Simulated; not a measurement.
# Zr2S4Co2La2Ge2, a composed functional: a self-consistent calculation at fixed positions

Program: an electronic-structure code (development build), plane waves with its own PAW datasets. The cell is a stack of two films. It was generated, and needn't be a real material.

## Input

Lengths are in Å, energies in eV and positions fractional. Keys for the starting density, mixing and convergence are left out.

```yaml
crystal:
  lattice:
    - [3.982324, 0.013989, 0.034046]
    - [-0.025999, -7.534675, -0.012326]
    - [0.07532, 0.014672, 9.209633]
  atoms:
    - { symbol: Zr, position: [0.107743, 0.818471, 0.262836] }
    - { symbol: Zr, position: [0.583868, 0.208165, 0.18275] }
    - { symbol: S, position: [0.083341, 0.473963, 0.098829] }
    - { symbol: S, position: [0.563351, 0.529837, 0.335352] }
    - { symbol: S, position: [0.081637, 0.340127, 0.379832] }
    - { symbol: S, position: [0.594976, 0.68529, 0.063544] }
    - { symbol: Co, position: [0.88602, 0.559199, 0.61346] }
    - { symbol: Co, position: [0.346281, 0.556761, 0.814994] }
    - { symbol: La, position: [0.823761, 0.898137, 0.833369] }
    - { symbol: La, position: [0.340567, 0.217502, 0.596862] }
    - { symbol: Ge, position: [0.846646, 0.406588, 0.836424] }
    - { symbol: Ge, position: [0.365863, 0.717997, 0.606232] }
kpoints:
  mp_grid: { grid: [5, 3, 2], shift: [0.0, 0.0, 0.5] }
magnetization:
  spin_polarized: false
scf:
  occupations: { method: fermi_dirac }
  lower_state_search: "off"
hamiltonian:
  pseudopotentials: { kind: paw }
  xc: { exchange: r2scan, correlation: pbesol }
basis:
  ecutwfc: 500
```

## Result

- Free energy: -43476.1369 eV per cell, -3623.0114 eV per atom (its zero depends on the PAW datasets)
- Energy extrapolated to zero smearing: -43475.9923 eV per cell
- Valence electrons: 132
- k-points at the start of the run: 15
- Spin: not polarised

Electrons near each atom are the smooth valence density's integral over a sphere (radii in Å: Zr 1.40, S 1.32, Co 1.39, La 1.40, Ge 1.40). The spheres may overlap, only waves up to 11 Å⁻¹ are summed, and the values aren't ionic charges.

| Atom | Electrons |
|---|---|
| Zr 1 | 9.60 |
| Zr 2 | 9.67 |
| S 3 | 5.30 |
| S 4 | 5.34 |
| S 5 | 5.55 |
| S 6 | 5.38 |
| Co 7 | 16.74 |
| Co 8 | 16.84 |
| La 9 | 8.22 |
| La 10 | 8.33 |
| Ge 11 | 13.13 |
| Ge 12 | 13.18 |

Long-wave Fourier components of the smooth valence density, as its integral over the cell times exp(-iG·r), in electrons:

| h k l | d, Å | Re | Im |
|---|---|---|---|
| 0 0 1 | 9.209 | -6.24 | 24.6 |
| 0 1 0 | 7.535 | -42.8 | 13.6 |
| 0 1 -1 | 5.840 | 13.7 | 18.9 |
| 0 1 1 | 5.822 | -7.53 | -28.8 |
| 0 0 2 | 4.604 | -23.3 | -9.58 |
| 1 0 0 | 3.982 | 0.28 | -2.47 |
| 0 1 -2 | 3.934 | -3.09 | 0.14 |
| 0 1 2 | 3.923 | 11.3 | -2.53 |
| 0 2 0 | 3.767 | 2.95 | -7.15 |
| 1 0 1 | 3.677 | -3.37 | 9.35 |
| 1 0 -1 | 3.633 | -1.34 | 7.26 |
| 1 -1 0 | 3.531 | -14.1 | -0.31 |
| 1 1 0 | 3.510 | 5.43 | -1.95 |
| 0 2 -1 | 3.491 | 0.65 | -7.88 |

This state isn't known to be the ground state.
